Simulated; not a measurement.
# Ge2, PBE: a self-consistent calculation at fixed positions

Program: an electronic-structure code (development build), plane waves with its own PAW datasets. The system is an isolated atom, molecule or cluster in a periodic box.

## Input

Lengths are in Å, energies in eV and positions fractional. Keys for the starting density, mixing and convergence are left out.

```yaml
crystal:
  lattice:
    - [12.023116, 0.0, 0.0]
    - [0.0, 9.771512, 0.0]
    - [0.0, 0.0, 9.502693]
  atoms:
    - { symbol: Ge, position: [0.792985, 0.973263, 0.313321] }
    - { symbol: Ge, position: [0.629685, 0.90615, 0.265585] }
kpoints:
  mp_grid: { grid: [1, 1, 1], shift: [0.0, 0.0, 0.0] }
magnetization:
  spin_polarized: false
scf:
  occupations: { method: fermi_dirac }
  lower_state_search: "off"
hamiltonian:
  pseudopotentials: { kind: paw }
  xc: pbe
basis:
  ecutwfc: 420
```

## Result

- Free energy: -8585.1219 eV per cell, -4292.5609 eV per atom (its zero depends on the PAW datasets)
- Energy extrapolated to zero smearing: -8584.9366 eV per cell
- Valence electrons: 28
- k-points at the start of the run: 1
- Spin: not polarised

Electrons near each atom are the smooth valence density's integral over a sphere (radii in Å: Ge 1.40). The spheres may overlap, only waves up to 11 Å⁻¹ are summed, and the values aren't ionic charges.

| Atom | Electrons |
|---|---|
| Ge 1 | 12.80 |
| Ge 2 | 12.80 |

Long-wave Fourier components of the smooth valence density, as its integral over the cell times exp(-iG·r), in electrons:

| h k l | d, Å | Re | Im |
|---|---|---|---|
| 1 0 0 | 12.023 | -5.70 | 23.0 |
| 0 1 0 | 9.771 | 24.3 | 9.66 |
| 0 0 1 | 9.503 | -6.47 | -25.5 |
| 1 1 0 | 7.583 | -11.4 | 15.9 |
| 1 -1 0 | 7.583 | 3.36 | 24.6 |
| 1 0 1 | 7.455 | 20.5 | -0.10 |
| 1 0 -1 | 7.455 | -21.3 | -11.4 |
| 0 1 1 | 6.812 | 3.12 | -23.7 |
| 0 1 -1 | 6.812 | -14.9 | 20.6 |
| 2 0 0 | 6.012 | -11.5 | -6.08 |
| 1 1 1 | 5.927 | 14.9 | 5.85 |
| 1 1 -1 | 5.927 | -13.5 | -16.0 |
| 1 -1 1 | 5.927 | 20.7 | -8.37 |
| 1 -1 -1 | 5.927 | -24.4 | -2.74 |

This state isn't known to be the ground state.
